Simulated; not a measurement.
# Pa, PBE: a self-consistent calculation at fixed positions

Program: an electronic-structure code (development build), plane waves with its own PAW datasets. The cell is a known structure type with other elements put in, then strained and with its atoms displaced. It was generated, and needn't be a real material.

## Input

Lengths are in Å, energies in eV and positions fractional. Keys for the starting density, mixing and convergence are left out.

```yaml
crystal:
  lattice:
    - [0.025214, 2.388859, 2.379775]
    - [2.245152, 0.064793, 2.340196]
    - [2.270207, 2.374335, 0.039738]
  atoms:
    - { symbol: Pa, position: [0.092209, 0.8692, 0.973475] }
kpoints:
  mp_grid: { grid: [7, 7, 7], shift: [0.5, 0.0, 0.5] }
magnetization:
  spin_polarized: false
scf:
  occupations: { method: cold, width: 0.1731 }
  lower_state_search: "off"
hamiltonian:
  pseudopotentials: { kind: paw }
  xc: pbe
basis:
  ecutwfc: 420
```

## Result

- Free energy: -13647.8228 eV per cell, -13647.8228 eV per atom (its zero depends on the PAW datasets)
- Energy extrapolated to zero smearing: -13647.8224 eV per cell
- Valence electrons: 13
- k-points at the start of the run: 172
- Spin: not polarised

Electrons near each atom are the smooth valence density's integral over a sphere (radii in Å: Pa 1.40). The spheres may overlap, only waves up to 11 Å⁻¹ are summed, and the values aren't ionic charges.

| Atom | Electrons |
|---|---|
| Pa 1 | 10.01 |

Long-wave Fourier components of the smooth valence density, as its integral over the cell times exp(-iG·r), in electrons:

| h k l | d, Å | Re | Im |
|---|---|---|---|
| 1 1 1 | 2.716 | 3.51 | 1.52 |
| 1 0 0 | 2.676 | 3.09 | -2.02 |
| 0 0 1 | 2.657 | 3.58 | 0.60 |
| 0 1 0 | 2.618 | 2.38 | 2.56 |
| 1 0 1 | 2.348 | 2.42 | -1.06 |
| 1 1 0 | 2.339 | 2.54 | 0.63 |
| 0 1 1 | 2.245 | 1.28 | 1.95 |
| 2 1 1 | 1.686 | 0.73 | -0.13 |
| 1 1 2 | 1.641 | 0.53 | 0.34 |
| 0 1 -1 | 1.630 | 0.48 | 0.37 |
| 1 0 -1 | 1.620 | 0.43 | -0.40 |
| 1 2 1 | 1.619 | 0.19 | 0.55 |
| 1 -1 0 | 1.605 | 0.09 | -0.53 |
| 2 1 2 | 1.431 | 0.08 | 0.00 |

This state isn't known to be the ground state.
